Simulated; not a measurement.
# Sc2Ta6, r2SCAN: a self-consistent calculation at fixed positions

Program: an electronic-structure code (development build), plane waves with its own PAW datasets. The cell is a known structure type with other elements put in, at an estimated volume. It was generated, and needn't be a real material.

## Input

Lengths are in Å, energies in eV and positions fractional. Keys for the starting density, mixing and convergence are left out.

```yaml
crystal:
  lattice:
    - [6.563635, 0.0, 0.0]
    - [-3.281817, 5.684277, 0.0]
    - [0.0, 0.0, 3.769198]
  atoms:
    - { symbol: Sc, position: [0.3333, 0.6667, 0.25] }
    - { symbol: Sc, position: [0.6666, 0.3333, 0.75] }
    - { symbol: Ta, position: [0.375, 0.292, 0.25] }
    - { symbol: Ta, position: [0.083, 0.375, 0.75] }
    - { symbol: Ta, position: [0.708, 0.083, 0.25] }
    - { symbol: Ta, position: [0.625, 0.708, 0.75] }
    - { symbol: Ta, position: [0.917, 0.625, 0.25] }
    - { symbol: Ta, position: [0.292, 0.917, 0.75] }
kpoints:
  mp_grid: { grid: [3, 3, 5], shift: [0.0, 0.0, 0.5] }
magnetization:
  spin_polarized: false
scf:
  occupations: { method: fermi_dirac }
  lower_state_search: "off"
hamiltonian:
  pseudopotentials: { kind: paw }
  xc: r2scan
basis:
  ecutwfc: 500
```

## Result

- Free energy: -63937.2649 eV per cell, -7992.1581 eV per atom (its zero depends on the PAW datasets)
- Energy extrapolated to zero smearing: -63937.1159 eV per cell
- Valence electrons: 100
- k-points at the start of the run: 15
- Spin: not polarised

Electrons near each atom are the smooth valence density's integral over a sphere (radii in Å: Sc 1.40, Ta 1.40). The spheres may overlap, only waves up to 11 Å⁻¹ are summed, and the values aren't ionic charges.

| Atom | Electrons |
|---|---|
| Sc 1 | 10.78 |
| Sc 2 | 10.78 |
| Ta 3 | 11.41 |
| Ta 4 | 11.41 |
| Ta 5 | 11.41 |
| Ta 6 | 11.41 |
| Ta 7 | 11.41 |
| Ta 8 | 11.41 |

Long-wave Fourier components of the smooth valence density, as its integral over the cell times exp(-iG·r), in electrons:

| h k l | d, Å | Re | Im |
|---|---|---|---|
| 0 1 0 | 5.684 | -11.4 | 0.00 |
| 1 0 0 | 5.684 | -11.4 | 0.00 |
| 1 -1 0 | 5.684 | -11.4 | 0.00 |
| 1 1 0 | 3.282 | -3.65 | 0.00 |
| 1 -2 0 | 3.282 | -3.65 | 0.00 |
| 2 -1 0 | 3.282 | -3.65 | 0.01 |
| 0 1 1 | 3.141 | 1.03 | 0.00 |
| 0 1 -1 | 3.141 | -1.03 | 0.00 |
| 1 0 1 | 3.141 | -1.03 | 0.00 |
| 1 0 -1 | 3.141 | 1.03 | 0.00 |
| 1 -1 1 | 3.141 | 1.03 | 0.00 |
| 1 -1 -1 | 3.141 | -1.03 | 0.00 |
| 0 2 0 | 2.842 | -10.5 | 0.00 |
| 2 0 0 | 2.842 | -10.5 | 0.00 |

This state isn't known to be the ground state.
